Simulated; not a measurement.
# Sc3Ag3Sn3, r2SCAN with spin-orbit coupling: a self-consistent calculation at fixed positions

Program: an electronic-structure code (development build), plane waves with its own PAW datasets. The cell is strained, with displaced atoms. It was generated, and needn't be a real material.

## Input

Lengths are in Å, energies in eV and positions fractional. Keys for the starting density, mixing and convergence are left out.

```yaml
crystal:
  lattice:
    - [3.542745, 6.105243, 0.010253]
    - [-3.528533, 6.097038, 0.021554]
    - [-0.006924, 0.011251, 4.309638]
  atoms:
    - { symbol: Sc, position: [0.540421, 0.438227, 0.539633] }
    - { symbol: Sc, position: [0.422269, 0.013539, 0.50415] }
    - { symbol: Sc, position: [0.993657, 0.547642, 0.407563] }
    - { symbol: Ag, position: [0.249446, 0.741992, 0.921136] }
    - { symbol: Ag, position: [0.753572, 0.982341, 0.028992] }
    - { symbol: Ag, position: [0.022069, 0.181793, 0.049452] }
    - { symbol: Sn, position: [0.614525, 0.689077, 0.997275] }
    - { symbol: Sn, position: [0.28877, 0.3624, 0.976764] }
    - { symbol: Sn, position: [0.973622, 0.055869, 0.528915] }
kpoints:
  mp_grid: { grid: [3, 3, 4], shift: [0.0, 0.5, 0.5] }
magnetization:
  noncollinear: true
  spin_orbit: true
scf:
  occupations: { method: cold, width: 0.0309 }
hamiltonian:
  pseudopotentials: { kind: paw_fr }
  xc: r2scan
basis:
  ecutwfc: 500
```

## Result

- Free energy: -47295.4975 eV per cell, -5255.0553 eV per atom (its zero depends on the PAW datasets)
- Energy extrapolated to zero smearing: -47295.4975 eV per cell
- Valence electrons: 132
- k-points at the start of the run: 18
- Spin: spinor wavefunctions, with every site's spin moment under 0.01 μB

Electrons near each atom are the smooth valence density's integral over a sphere (radii in Å: Sc 1.40, Ag 1.40, Sn 1.40). The spheres may overlap, only waves up to 11 Å⁻¹ are summed, and the values aren't ionic charges.

| Atom | Electrons |
|---|---|
| Sc 1 | 9.51 |
| Sc 2 | 9.44 |
| Sc 3 | 9.46 |
| Ag 4 | 18.44 |
| Ag 5 | 18.18 |
| Ag 6 | 18.49 |
| Sn 7 | 12.61 |
| Sn 8 | 12.64 |
| Sn 9 | 12.68 |

Long-wave Fourier components of the smooth valence density, as the integral over the cell of the density times exp(-iG·r), in electrons:

| h k l | d, Å | Re | Im |
|---|---|---|---|
| 1 0 0 | 6.124 | 9.26 | -5.77 |
| 0 1 0 | 6.112 | 13.9 | -0.29 |
| 1 1 0 | 6.101 | 12.9 | -2.25 |
| 0 0 1 | 4.310 | 31.4 | 1.19 |
| 1 -1 0 | 3.536 | 13.2 | 29.0 |
| 0 1 1 | 3.531 | -1.49 | 6.24 |
| 2 1 0 | 3.529 | 5.52 | -13.0 |
| 1 1 1 | 3.529 | 1.09 | 14.2 |
| 1 0 -1 | 3.525 | -6.99 | 5.64 |
| 1 0 1 | 3.524 | 11.7 | -12.2 |
| 1 2 0 | 3.522 | 5.01 | 3.83 |
| 0 1 -1 | 3.513 | 12.5 | 9.65 |
| 1 1 -1 | 3.511 | 4.60 | -9.49 |
| 2 0 0 | 3.062 | 3.65 | -2.00 |

This state isn't known to be the ground state.
